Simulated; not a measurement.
# RbO2Fe3, r2SCAN: a self-consistent calculation at fixed positions

Program: an electronic-structure code (development build), plane waves with its own PAW datasets. The cell is a known structure type with other elements put in, at an estimated volume. It was generated, and needn't be a real material.

## Input

Lengths are in Å, energies in eV and positions fractional. Keys for the starting density, mixing and convergence are left out.

```yaml
crystal:
  lattice:
    - [2.5605506, 4.43500083, 0.0]
    - [-2.5605506, 4.43500083, 0.0]
    - [0.0, 0.0, 5.3083883]
  atoms:
    - { symbol: Rb, position: [0.0, 0.0, 0.5] }
    - { symbol: O, position: [0.3333, 0.3334, 0.19] }
    - { symbol: O, position: [0.6667, 0.6666, 0.81] }
    - { symbol: Fe, position: [0.5, 0.0, 0.0] }
    - { symbol: Fe, position: [0.5, 0.5, 0.0] }
    - { symbol: Fe, position: [0.0, 0.5, 0.0] }
kpoints:
  mp_grid: { grid: [4, 4, 4], shift: [0.0, 0.0, 0.0] }
magnetization:
  spin_polarized: false
scf:
  occupations: { method: fermi_dirac }
  lower_state_search: "off"
hamiltonian:
  pseudopotentials: { kind: paw }
  xc: r2scan
basis:
  ecutwfc: 500
```

## Result

- Free energy: -17867.0732 eV per cell, -2977.8455 eV per atom (its zero depends on the PAW datasets)
- Energy extrapolated to zero smearing: -17866.8697 eV per cell
- Valence electrons: 69
- k-points at the start of the run: 24
- Spin: not polarised

Electrons near each atom are the smooth valence density's integral over a sphere (radii in Å: Rb 1.40, O 0.95, Fe 1.40). The spheres may overlap, only waves up to 11 Å⁻¹ are summed, and the values aren't ionic charges.

| Atom | Electrons |
|---|---|
| Rb 1 | 7.46 |
| O 2 | 5.81 |
| O 3 | 5.81 |
| Fe 4 | 16.42 |
| Fe 5 | 16.42 |
| Fe 6 | 16.42 |

Long-wave Fourier components of the smooth valence density, as its integral over the cell times exp(-iG·r), in electrons:

| h k l | d, Å | Re | Im |
|---|---|---|---|
| 0 0 1 | 5.308 | 39.8 | 0.00 |
| 0 1 0 | 4.435 | -12.7 | 0.00 |
| 1 0 0 | 4.435 | -12.6 | 0.00 |
| 1 1 0 | 4.435 | -12.6 | 0.00 |
| 0 1 1 | 3.404 | -26.2 | 0.00 |
| 0 1 -1 | 3.404 | -11.1 | 0.00 |
| 1 0 1 | 3.404 | -26.2 | 0.00 |
| 1 0 -1 | 3.404 | -11.1 | 0.00 |
| 1 1 1 | 3.404 | -11.1 | 0.00 |
| 1 1 -1 | 3.404 | -26.2 | 0.00 |
| 0 0 2 | 2.654 | 29.2 | 0.00 |
| 1 -1 0 | 2.561 | 0.78 | 0.00 |
| 1 2 0 | 2.561 | 0.78 | 0.00 |
| 2 1 0 | 2.561 | 0.78 | 0.00 |

This state isn't known to be the ground state.
